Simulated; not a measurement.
# FeSnAg2S4, a composed functional: a self-consistent calculation at fixed positions

Program: an electronic-structure code (development build), plane waves with its own PAW datasets. The cell is strained, with displaced atoms. It was generated, and needn't be a real material.

## Input

Lengths are in Å, energies in eV and positions fractional. Keys for the starting density, mixing and convergence are left out.

```yaml
crystal:
  lattice:
    - [-0.018951, 5.630818, 0.032123]
    - [5.644778, -0.018951, 0.015043]
    - [2.798552, 2.775266, -5.391673]
  atoms:
    - { symbol: Fe, position: [0.988912, 0.951122, 0.004242] }
    - { symbol: Sn, position: [0.491031, 0.474898, 0.011286] }
    - { symbol: Ag, position: [0.238812, 0.752467, 0.513422] }
    - { symbol: Ag, position: [0.736591, 0.249211, 0.487262] }
    - { symbol: S, position: [0.381542, 0.376167, 0.714373] }
    - { symbol: S, position: [0.641239, 0.089189, 0.270866] }
    - { symbol: S, position: [0.878655, 0.89827, 0.750363] }
    - { symbol: S, position: [0.132696, 0.672255, 0.253258] }
kpoints:
  mp_grid: { grid: [2, 2, 2], shift: [0, 0, 0] }
magnetization:
  spin_polarized: false
scf:
  occupations: { method: fermi_dirac }
hamiltonian:
  pseudopotentials: { kind: paw }
  xc:
    exchange: pbe
    correlation: pbe
    exx: { coeff: 0.143, omega: 0.305 }
basis:
  ecutwfc: 420
```

## Result

The hybrid ran on the mesh above. Its free energy and density were then corrected to a 4×4×4 mesh, by adding the change that a PBE run showed between the two meshes.

- Free energy: -29298.9806 eV per cell, -3662.3726 eV per atom (its zero depends on the PAW datasets)
- Valence electrons: 92
- k-points at the start of the run: 8
- Spin: not polarised

Electrons near each atom are the smooth valence density's integral over a sphere (radii in Å: Fe 1.40, Sn 1.40, Ag 1.40, S 1.32). The spheres may overlap, only waves up to 11 Å⁻¹ are summed, and the values aren't ionic charges.

| Atom | Electrons |
|---|---|
| Fe 1 | 15.64 |
| Sn 2 | 12.13 |
| Ag 3 | 18.43 |
| Ag 4 | 18.40 |
| S 5 | 5.44 |
| S 6 | 5.50 |
| S 7 | 5.50 |
| S 8 | 5.50 |

Long-wave Fourier components of the smooth valence density, as its integral over the cell times exp(-iG·r), in electrons:

| h k l | d, Å | Re | Im |
|---|---|---|---|
| 0 0 1 | 5.415 | -9.12 | -1.18 |
| 1 0 0 | 5.019 | 2.80 | 0.55 |
| 0 1 0 | 5.017 | 4.84 | 3.54 |
| 0 1 1 | 4.995 | 1.72 | 2.64 |
| 1 0 1 | 4.973 | 6.81 | 1.07 |
| 1 -1 0 | 4.000 | -7.02 | -5.85 |
| 1 1 1 | 3.973 | -7.75 | 2.36 |
| 1 -1 -1 | 3.224 | 46.3 | -12.0 |
| 1 1 0 | 3.221 | 47.1 | 19.6 |
| 1 -1 1 | 3.211 | 45.8 | 8.88 |
| 1 1 2 | 3.185 | 44.6 | -4.99 |
| 1 0 -1 | 3.055 | 2.06 | 0.19 |
| 0 1 -1 | 3.049 | 3.72 | 3.15 |
| 0 1 2 | 3.034 | 5.49 | 3.18 |

This state isn't known to be the ground state.
